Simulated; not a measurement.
# SO2, a composed functional: a self-consistent calculation at fixed positions

Program: an electronic-structure code (development build), plane waves with its own PAW datasets. The system is an isolated atom, molecule or cluster in a periodic box.

## Input

Lengths are in Å, energies in eV and positions fractional. Keys for the starting density, mixing and convergence are left out.

```yaml
crystal:
  lattice:
    - [10.941569, 0.0, 0.0]
    - [0.0, 10.941569, 0.0]
    - [0.0, 0.0, 10.941569]
  atoms:
    - { symbol: S, position: [0.5, 0.5, 0.5] }
    - { symbol: O, position: [0.5, 0.5, 0.644968666] }
    - { symbol: O, position: [0.5, 0.5, 0.355031334] }
kpoints:
  mp_grid: { grid: [1, 1, 1], shift: [0.0, 0.0, 0.0] }
magnetization:
  spin_polarized: false
scf:
  occupations: { method: fermi_dirac, width: 0.0182 }
  lower_state_search: "off"
hamiltonian:
  pseudopotentials: { kind: paw }
  xc: { exchange: r2scan, correlation: pbe }
basis:
  ecutwfc: 500
```

## Result

- Free energy: -2036.9451 eV per cell, -678.9817 eV per atom (its zero depends on the PAW datasets)
- Energy extrapolated to zero smearing: -2036.9451 eV per cell
- Valence electrons: 18
- k-points at the start of the run: 1
- Spin: not polarised

Electrons near each atom are the smooth valence density's integral over a sphere (radii in Å: S 1.32, O 0.95). The spheres may overlap, only waves up to 11 Å⁻¹ are summed, and the values aren't ionic charges.

| Atom | Electrons |
|---|---|
| S 1 | 6.56 |
| O 2 | 5.60 |
| O 3 | 5.60 |

Long-wave Fourier components of the smooth valence density, as its integral over the cell times exp(-iG·r), in electrons:

| h k l | d, Å | Re | Im |
|---|---|---|---|
| 0 0 1 | 10.942 | -12.6 | 0.00 |
| 0 1 0 | 10.942 | -17.3 | 0.00 |
| 1 0 0 | 10.942 | -17.3 | 0.00 |
| 0 1 1 | 7.737 | 12.1 | 0.00 |
| 0 1 -1 | 7.737 | 12.1 | 0.00 |
| 1 0 1 | 7.737 | 12.1 | 0.00 |
| 1 0 -1 | 7.737 | 12.1 | 0.00 |
| 1 1 0 | 7.737 | 16.6 | 0.00 |
| 1 -1 0 | 7.737 | 16.6 | 0.00 |
| 1 1 1 | 6.317 | -11.6 | 0.00 |
| 1 1 -1 | 6.317 | -11.6 | 0.00 |
| 1 -1 1 | 6.317 | -11.6 | 0.00 |
| 1 -1 -1 | 6.317 | -11.6 | 0.00 |
| 0 0 2 | 5.471 | 1.47 | 0.00 |

This state isn't known to be the ground state.
